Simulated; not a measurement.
# Cl12Ir4, a composed functional: a self-consistent calculation at fixed positions

Program: an electronic-structure code (development build), plane waves with its own PAW datasets. The cell matches entry 1534192 of the Crystallography Open Database, at 1.012 times its volume per atom.

## Input

Lengths are in Å, energies in eV and positions fractional. Keys for the starting density, mixing and convergence are left out.

```yaml
crystal:
  lattice:
    - [-3.489412, 4.925342, 0.0]
    - [3.489412, 0.0, 10.453172]
    - [3.489412, 4.925342, 0.0]
  atoms:
    - { symbol: Cl, position: [0.2784, 0.0746, 0.4476] }
    - { symbol: Cl, position: [0.7962, 0.0746, 0.9778] }
    - { symbol: Cl, position: [0.9778, 0.4254, 0.7962] }
    - { symbol: Cl, position: [0.4476, 0.4254, 0.2784] }
    - { symbol: Cl, position: [0.7216, 0.9254, 0.5524] }
    - { symbol: Cl, position: [0.2038, 0.9254, 0.0222] }
    - { symbol: Cl, position: [0.0222, 0.5746, 0.2038] }
    - { symbol: Cl, position: [0.5524, 0.5746, 0.7216] }
    - { symbol: Ir, position: [0.04164, 0.08328, 0.20836] }
    - { symbol: Ir, position: [0.20836, 0.41672, 0.04164] }
    - { symbol: Ir, position: [0.95836, 0.91672, 0.79164] }
    - { symbol: Ir, position: [0.79164, 0.58328, 0.95836] }
    - { symbol: Cl, position: [0.3445, 0.25, 0.9055] }
    - { symbol: Cl, position: [0.9055, 0.25, 0.3445] }
    - { symbol: Cl, position: [0.6555, 0.75, 0.0945] }
    - { symbol: Cl, position: [0.0945, 0.75, 0.6555] }
kpoints:
  mp_grid: { grid: [4, 2, 4], shift: [0.5, 0.0, 0.5] }
magnetization:
  spin_polarized: false
scf:
  occupations: { method: fermi_dirac }
  lower_state_search: "off"
hamiltonian:
  pseudopotentials: { kind: paw }
  xc: { exchange: { b88: 0.59, rpw86: 0.41 }, correlation: pbe }
basis:
  ecutwfc: 420
```

## Result

- Free energy: -61024.9019 eV per cell, -3814.0564 eV per atom (its zero depends on the PAW datasets)
- Energy extrapolated to zero smearing: -61024.9016 eV per cell
- Valence electrons: 152
- k-points at the start of the run: 12
- Spin: not polarised

Electrons near each atom are the smooth valence density's integral over a sphere (radii in Å: Cl 1.28, Ir 1.40). The spheres may overlap, only waves up to 11 Å⁻¹ are summed, and the values aren't ionic charges.

| Atom | Electrons |
|---|---|
| Cl 1 | 6.28 |
| Cl 2 | 6.28 |
| Cl 3 | 6.28 |
| Cl 4 | 6.28 |
| Cl 5 | 6.28 |
| Cl 6 | 6.28 |
| Cl 7 | 6.28 |
| Cl 8 | 6.28 |
| Ir 9 | 16.09 |
| Ir 10 | 16.09 |
| Ir 11 | 16.09 |
| Ir 12 | 16.09 |
| Cl 13 | 6.34 |
| Cl 14 | 6.34 |
| Cl 15 | 6.34 |
| Cl 16 | 6.34 |

Long-wave Fourier components of the smooth valence density, as its integral over the cell times exp(-iG·r), in electrons:

| h k l | d, Å | Re | Im |
|---|---|---|---|
| 0 0 1 | 5.494 | 39.5 | 0.00 |
| 0 1 1 | 5.494 | -39.5 | 0.00 |
| 1 0 0 | 5.494 | 39.5 | 0.00 |
| 1 -1 0 | 5.494 | 39.5 | 0.00 |
| 0 2 0 | 5.227 | 31.9 | 0.00 |
| 1 1 1 | 4.455 | -27.9 | 0.00 |
| 1 -1 1 | 4.455 | 27.9 | 0.00 |
| 0 1 -1 | 4.410 | 3.02 | 0.00 |
| 0 2 1 | 4.410 | -3.02 | 0.00 |
| 1 1 0 | 4.410 | -3.02 | 0.00 |
| 1 -2 0 | 4.410 | -3.02 | 0.00 |
| 0 2 -1 | 3.370 | 26.2 | 0.00 |
| 0 3 1 | 3.370 | -26.2 | 0.00 |
| 1 2 0 | 3.370 | 26.2 | 0.00 |

This state isn't known to be the ground state.
